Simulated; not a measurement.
# Au, PBE: a self-consistent calculation at fixed positions

Program: an electronic-structure code (development build), plane waves with its own PAW datasets. The system is an isolated atom, molecule or cluster in a periodic box.

## Input

Lengths are in Å, energies in eV and positions fractional. Keys for the starting density, mixing and convergence are left out.

```yaml
crystal:
  lattice:
    - [8.331553, 0.0, 0.0]
    - [0.0, 8.331553, 0.0]
    - [0.0, 0.0, 8.331553]
  atoms:
    - { symbol: Au, position: [0.5, 0.5, 0.5], spin: 1.0 }
kpoints:
  mp_grid: { grid: [1, 1, 1], shift: [0.0, 0.0, 0.0] }
magnetization:
  spin_polarized: true
scf:
  occupations: { method: gaussian, width: 0.0302 }
hamiltonian:
  pseudopotentials: { kind: paw }
  xc: pbe
basis:
  ecutwfc: 420
```

## Result

- Free energy: -13146.2920 eV per cell, -13146.2920 eV per atom (its zero depends on the PAW datasets)
- Energy extrapolated to zero smearing: -13146.2920 eV per cell
- Valence electrons: 19
- k-points at the start of the run: 1
- Spin: collinear
- Total spin moment of the cell: about 1.0 μB

Electrons near each atom are the smooth valence density's integral over a sphere (radii in Å: Au 1.40). The spheres may overlap, only waves up to 11 Å⁻¹ are summed, and the values aren't ionic charges. The spin moments are the program's own, from other spheres that don't overlap.

| Atom | Electrons | Spin moment, μB |
|---|---|---|
| Au 1 | 17.55 | 0.99 |

Long-wave Fourier components of the smooth valence density, as its integral over the cell times exp(-iG·r), in electrons:

| h k l | d, Å | Re | Im |
|---|---|---|---|
| 0 0 1 | 8.332 | -17.7 | 0.00 |
| 0 1 0 | 8.332 | -17.7 | 0.00 |
| 1 0 0 | 8.332 | -17.7 | 0.00 |
| 0 1 1 | 5.891 | 16.6 | 0.00 |
| 0 1 -1 | 5.891 | 16.6 | 0.00 |
| 1 0 1 | 5.891 | 16.6 | 0.00 |
| 1 0 -1 | 5.891 | 16.6 | 0.00 |
| 1 1 0 | 5.891 | 16.6 | 0.00 |
| 1 -1 0 | 5.891 | 16.6 | 0.00 |
| 1 1 1 | 4.810 | -15.6 | 0.00 |
| 1 1 -1 | 4.810 | -15.6 | 0.00 |
| 1 -1 1 | 4.810 | -15.6 | 0.00 |
| 1 -1 -1 | 4.810 | -15.6 | 0.00 |
| 0 0 2 | 4.166 | 14.6 | 0.00 |

This state isn't known to be the ground state.
